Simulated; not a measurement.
# Ag2Mn2O6, PBE: a self-consistent calculation at fixed positions

Program: an electronic-structure code (development build), plane waves with its own PAW datasets. The cell is a known structure type with other elements put in, then strained and with its atoms displaced. It was generated, and needn't be a real material.

## Input

Lengths are in Å, energies in eV and positions fractional. Keys for the starting density, mixing and convergence are left out.

```yaml
crystal:
  lattice:
    - [2.301532, -1.682269, -4.242617]
    - [0.004214, 2.87167, -4.255091]
    - [3.378991, 1.697518, 4.247287]
  atoms:
    - { symbol: Ag, position: [0.310978, 0.361183, 0.033313] }
    - { symbol: Ag, position: [0.58772, 0.743984, 0.946855] }
    - { symbol: Mn, position: [0.113232, 0.225885, 0.473635] }
    - { symbol: Mn, position: [0.783049, 0.863962, 0.549609] }
    - { symbol: O, position: [0.539906, 0.975064, 0.792417] }
    - { symbol: O, position: [0.206138, 0.557094, 0.735399] }
    - { symbol: O, position: [0.993074, 0.257286, 0.794025] }
    - { symbol: O, position: [0.48507, 0.035602, 0.20945] }
    - { symbol: O, position: [0.74886, 0.401674, 0.220814] }
    - { symbol: O, position: [0.036813, 0.741043, 0.220072] }
kpoints:
  mp_grid: { grid: [4, 4, 4], shift: [0.5, 0.0, 0.5] }
magnetization:
  spin_polarized: false
scf:
  occupations: { method: fermi_dirac }
  lower_state_search: "off"
hamiltonian:
  pseudopotentials: { kind: paw }
  xc: pbe
basis:
  ecutwfc: 420
```

## Result

- Free energy: -26362.7959 eV per cell, -2636.2796 eV per atom (its zero depends on the PAW datasets)
- Energy extrapolated to zero smearing: -26362.6058 eV per cell
- Valence electrons: 104
- k-points at the start of the run: 32
- Spin: not polarised

Electrons near each atom are the smooth valence density's integral over a sphere (radii in Å: Ag 1.40, Mn 1.40, O 0.95). The spheres may overlap, only waves up to 11 Å⁻¹ are summed, and the values aren't ionic charges.

| Atom | Electrons |
|---|---|
| Ag 1 | 19.59 |
| Ag 2 | 20.05 |
| Mn 3 | 15.05 |
| Mn 4 | 14.40 |
| O 5 | 5.99 |
| O 6 | 5.68 |
| O 7 | 5.74 |
| O 8 | 5.98 |
| O 9 | 5.60 |
| O 10 | 5.62 |

Long-wave Fourier components of the smooth valence density, as its integral over the cell times exp(-iG·r), in electrons:

| h k l | d, Å | Re | Im |
|---|---|---|---|
| 0 0 1 | 4.857 | 11.6 | 3.58 |
| 1 1 -1 | 4.248 | -5.92 | 5.72 |
| 0 1 0 | 4.241 | 0.09 | -0.79 |
| 1 0 0 | 4.225 | -5.25 | -2.09 |
| 1 1 0 | 3.794 | -32.5 | 1.60 |
| 0 1 -1 | 3.787 | -8.14 | 1.33 |
| 1 0 -1 | 3.774 | -24.7 | -5.76 |
| 1 1 -2 | 2.816 | -36.9 | -1.29 |
| 0 1 1 | 2.814 | -20.6 | 6.56 |
| 1 0 1 | 2.811 | -26.1 | -8.21 |
| 1 2 -1 | 2.567 | 24.5 | -11.6 |
| 2 1 -1 | 2.556 | 29.6 | 13.3 |
| 1 -1 0 | 2.550 | 18.1 | 23.4 |
| 1 1 1 | 2.438 | 0.95 | -3.90 |

This state isn't known to be the ground state.
